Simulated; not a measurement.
# I4Tl2Zn2, r2SCAN: a self-consistent calculation at fixed positions

Program: an electronic-structure code (development build), plane waves with its own PAW datasets. The cell is a known structure type with other elements put in, at an estimated volume. It was generated, and needn't be a real material.

## Input

Lengths are in Å, energies in eV and positions fractional. Keys for the starting density, mixing and convergence are left out.

```yaml
crystal:
  lattice:
    - [-4.169401, 4.169401, 3.829449]
    - [4.169401, -4.169401, 3.829449]
    - [4.169401, 4.169401, -3.829449]
  atoms:
    - { symbol: I, position: [0.682, 0.182, 0.864] }
    - { symbol: I, position: [0.182, 0.318, 0.5] }
    - { symbol: I, position: [0.318, 0.818, 0.136] }
    - { symbol: I, position: [0.818, 0.682, 0.5] }
    - { symbol: Tl, position: [0.25, 0.25, 0.0] }
    - { symbol: Tl, position: [0.75, 0.75, 0.0] }
    - { symbol: Zn, position: [0.25, 0.75, 0.5] }
    - { symbol: Zn, position: [0.75, 0.25, 0.5] }
kpoints:
  mp_grid: { grid: [3, 3, 3], shift: [0.0, 0.0, 0.0] }
magnetization:
  spin_polarized: false
scf:
  occupations: { method: fermi_dirac }
  lower_state_search: "off"
hamiltonian:
  pseudopotentials: { kind: paw }
  xc: r2scan
basis:
  ecutwfc: 500
```

## Result

- Free energy: -59683.0093 eV per cell, -7460.3762 eV per atom (its zero depends on the PAW datasets)
- Energy extrapolated to zero smearing: -59682.9292 eV per cell
- Valence electrons: 118
- k-points at the start of the run: 6
- Spin: not polarised

Electrons near each atom are the smooth valence density's integral over a sphere (radii in Å: I 1.40, Tl 1.40, Zn 1.40). The spheres may overlap, only waves up to 11 Å⁻¹ are summed, and the values aren't ionic charges.

| Atom | Electrons |
|---|---|
| I 1 | 15.06 |
| I 2 | 15.06 |
| I 3 | 15.06 |
| I 4 | 15.06 |
| Tl 5 | 11.14 |
| Tl 6 | 11.14 |
| Zn 7 | 10.99 |
| Zn 8 | 10.99 |

Long-wave Fourier components of the smooth valence density, as its integral over the cell times exp(-iG·r), in electrons:

| h k l | d, Å | Re | Im |
|---|---|---|---|
| 0 0 1 | 5.896 | -10.0 | 0.00 |
| 1 -1 0 | 5.896 | -10.0 | 0.00 |
| 1 -1 -1 | 4.169 | 4.21 | 0.00 |
| 1 -1 1 | 4.169 | 4.21 | 0.00 |
| 1 1 -1 | 3.829 | 12.5 | 0.00 |
| 2 -1 0 | 3.353 | 30.4 | 0.00 |
| 2 -1 -1 | 3.353 | -30.4 | 0.00 |
| 0 1 1 | 3.353 | 30.4 | 0.00 |
| 0 1 -2 | 3.353 | -30.4 | 0.00 |
| 1 0 1 | 3.353 | -30.4 | 0.00 |
| 1 0 -2 | 3.353 | 30.4 | 0.00 |
| 1 -2 0 | 3.353 | -30.4 | 0.00 |
| 1 -2 1 | 3.353 | 30.4 | 0.00 |
| 2 0 -1 | 3.212 | -4.69 | 0.00 |

This state isn't known to be the ground state.
